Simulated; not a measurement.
# Se7P2Cd2, a composed functional: a self-consistent calculation at fixed positions

Program: an electronic-structure code (development build), plane waves with its own PAW datasets. The cell is a known structure type with other elements put in, at an estimated volume. It was generated, and needn't be a real material.

## Input

Lengths are in Å, energies in eV and positions fractional. Keys for the starting density, mixing and convergence are left out.

```yaml
crystal:
  lattice:
    - [0.0, 6.133297, 0.0]
    - [5.729639, -3.066649, 0.0]
    - [2.046071, 0.0, -8.311318]
  atoms:
    - { symbol: Se, position: [0.7886, 0.0526, 0.7638] }
    - { symbol: Se, position: [0.736, 0.9474, 0.2362] }
    - { symbol: Se, position: [0.6253, 0.5186, 0.6437] }
    - { symbol: Se, position: [0.1067, 0.4814, 0.3563] }
    - { symbol: P, position: [0.9208, 0.8262, 0.7056] }
    - { symbol: P, position: [0.0946, 0.1738, 0.2944] }
    - { symbol: Cd, position: [0.2092, 0.4184, 0.8025] }
    - { symbol: Cd, position: [0.7908, 0.5816, 0.1975] }
    - { symbol: Se, position: [0.1217, 0.7466, 0.8926] }
    - { symbol: Se, position: [0.3751, 0.2534, 0.1074] }
    - { symbol: Se, position: [0.2188, 0.0, 0.5] }
kpoints:
  mp_grid: { grid: [4, 3, 2], shift: [0.5, 0.5, 0.0] }
magnetization:
  spin_polarized: false
scf:
  occupations: { method: fermi_dirac }
  lower_state_search: "off"
hamiltonian:
  pseudopotentials: { kind: paw }
  xc: { exchange: r2scan, correlation: pbe }
basis:
  ecutwfc: 500
```

## Result

- Free energy: -56400.9719 eV per cell, -5127.3611 eV per atom (its zero depends on the PAW datasets)
- Energy extrapolated to zero smearing: -56400.9719 eV per cell
- Valence electrons: 162
- k-points at the start of the run: 12
- Spin: not polarised

Electrons near each atom are the smooth valence density's integral over a sphere (radii in Å: Se 1.40, P 1.39, Cd 1.40). The spheres may overlap, only waves up to 11 Å⁻¹ are summed, and the values aren't ionic charges.

| Atom | Electrons |
|---|---|
| Se 1 | 15.19 |
| Se 2 | 15.19 |
| Se 3 | 15.19 |
| Se 4 | 15.19 |
| P 5 | 5.35 |
| P 6 | 5.35 |
| Cd 7 | 18.63 |
| Cd 8 | 18.63 |
| Se 9 | 15.20 |
| Se 10 | 15.20 |
| Se 11 | 15.24 |

Long-wave Fourier components of the smooth valence density, as its integral over the cell times exp(-iG·r), in electrons:

| h k l | d, Å | Re | Im |
|---|---|---|---|
| 0 0 1 | 8.311 | 2.18 | 0.00 |
| 0 1 0 | 5.564 | -14.9 | 0.00 |
| 1 -1 0 | 5.371 | 20.8 | -4.62 |
| 1 0 0 | 5.371 | 20.8 | -4.62 |
| 0 1 1 | 5.238 | -6.14 | 0.00 |
| 1 -1 -1 | 4.769 | 11.8 | 0.82 |
| 1 0 1 | 4.769 | 11.8 | 0.82 |
| 1 0 -1 | 4.291 | -14.6 | -0.77 |
| 1 -1 1 | 4.291 | -14.6 | -0.77 |
| 0 1 -1 | 4.184 | -4.88 | 0.00 |
| 0 0 2 | 4.156 | -42.6 | 0.00 |
| 0 1 2 | 3.792 | 5.42 | 0.00 |
| 1 0 2 | 3.487 | 25.2 | -3.87 |
| 1 -1 -2 | 3.487 | 25.2 | -3.87 |

This state isn't known to be the ground state.
